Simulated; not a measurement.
# P2Ag6O8, a composed functional: a self-consistent calculation at fixed positions

Program: an electronic-structure code (development build), plane waves with its own PAW datasets. The cell matches entry 1010324 of the Crystallography Open Database, at 1.046 times its volume per atom.

## Input

Lengths are in Å, energies in eV and positions fractional. Keys for the starting density, mixing and convergence are left out.

```yaml
crystal:
  lattice:
    - [6.08451411, 0.0, 0.0]
    - [0.0, 6.08451411, 0.0]
    - [0.0, 0.0, 6.08451411]
  atoms:
    - { symbol: P, position: [0.0, 0.0, 0.0] }
    - { symbol: P, position: [0.5, 0.5, 0.5] }
    - { symbol: Ag, position: [0.5, 0.25, 0.0] }
    - { symbol: Ag, position: [0.75, 0.0, 0.5] }
    - { symbol: Ag, position: [0.5, 0.75, 0.0] }
    - { symbol: Ag, position: [0.25, 0.0, 0.5] }
    - { symbol: Ag, position: [0.0, 0.5, 0.25] }
    - { symbol: Ag, position: [0.0, 0.5, 0.75] }
    - { symbol: O, position: [0.345, 0.345, 0.345] }
    - { symbol: O, position: [0.845, 0.155, 0.155] }
    - { symbol: O, position: [0.655, 0.655, 0.345] }
    - { symbol: O, position: [0.155, 0.845, 0.155] }
    - { symbol: O, position: [0.345, 0.655, 0.655] }
    - { symbol: O, position: [0.845, 0.845, 0.845] }
    - { symbol: O, position: [0.655, 0.345, 0.655] }
    - { symbol: O, position: [0.155, 0.155, 0.845] }
kpoints:
  mp_grid: { grid: [3, 3, 3], shift: [0.0, 0.0, 0.0] }
magnetization:
  spin_polarized: true
scf:
  occupations: { method: fermi_dirac }
hamiltonian:
  pseudopotentials: { kind: paw }
  xc:
    exchange: { pbe: { weight: 1.0, kappa: 0.612, mu: 0.1378 } }
    correlation: { pbesol: 1.0 }
basis:
  ecutwfc: 420
```

## Result

- Free energy: -51165.5959 eV per cell, -3197.8497 eV per atom (its zero depends on the PAW datasets)
- Energy extrapolated to zero smearing: -51165.5792 eV per cell
- Valence electrons: 172
- k-points at the start of the run: 4
- Spin: collinear, with every site's spin moment under 0.01 μB

Electrons near each atom are the smooth valence density's integral over a sphere (radii in Å: P 1.39, Ag 1.40, O 0.95). The spheres may overlap, only waves up to 11 Å⁻¹ are summed, and the values aren't ionic charges.

| Atom | Electrons |
|---|---|
| P 1 | 7.97 |
| P 2 | 7.97 |
| Ag 3 | 17.90 |
| Ag 4 | 17.90 |
| Ag 5 | 17.90 |
| Ag 6 | 17.90 |
| Ag 7 | 17.90 |
| Ag 8 | 17.90 |
| O 9 | 5.72 |
| O 10 | 5.72 |
| O 11 | 5.72 |
| O 12 | 5.72 |
| O 13 | 5.72 |
| O 14 | 5.72 |
| O 15 | 5.72 |
| O 16 | 5.72 |

Long-wave Fourier components of the smooth valence density, as its integral over the cell times exp(-iG·r), in electrons:

| h k l | d, Å | Re | Im |
|---|---|---|---|
| 0 1 1 | 4.302 | -12.0 | 0.00 |
| 0 1 -1 | 4.302 | -12.0 | 0.00 |
| 1 0 1 | 4.302 | -12.0 | 0.00 |
| 1 0 -1 | 4.302 | -12.0 | 0.00 |
| 1 1 0 | 4.302 | -12.0 | 0.00 |
| 1 -1 0 | 4.302 | -12.0 | 0.00 |
| 0 0 2 | 3.042 | 15.6 | 0.00 |
| 0 2 0 | 3.042 | 15.6 | 0.00 |
| 2 0 0 | 3.042 | 15.6 | 0.00 |
| 0 1 2 | 2.721 | 47.0 | 0.00 |
| 0 1 -2 | 2.721 | 47.0 | 0.00 |
| 0 2 1 | 2.721 | -47.0 | 0.00 |
| 0 2 -1 | 2.721 | -47.0 | 0.00 |
| 1 0 2 | 2.721 | -47.0 | 0.00 |

This state isn't known to be the ground state.
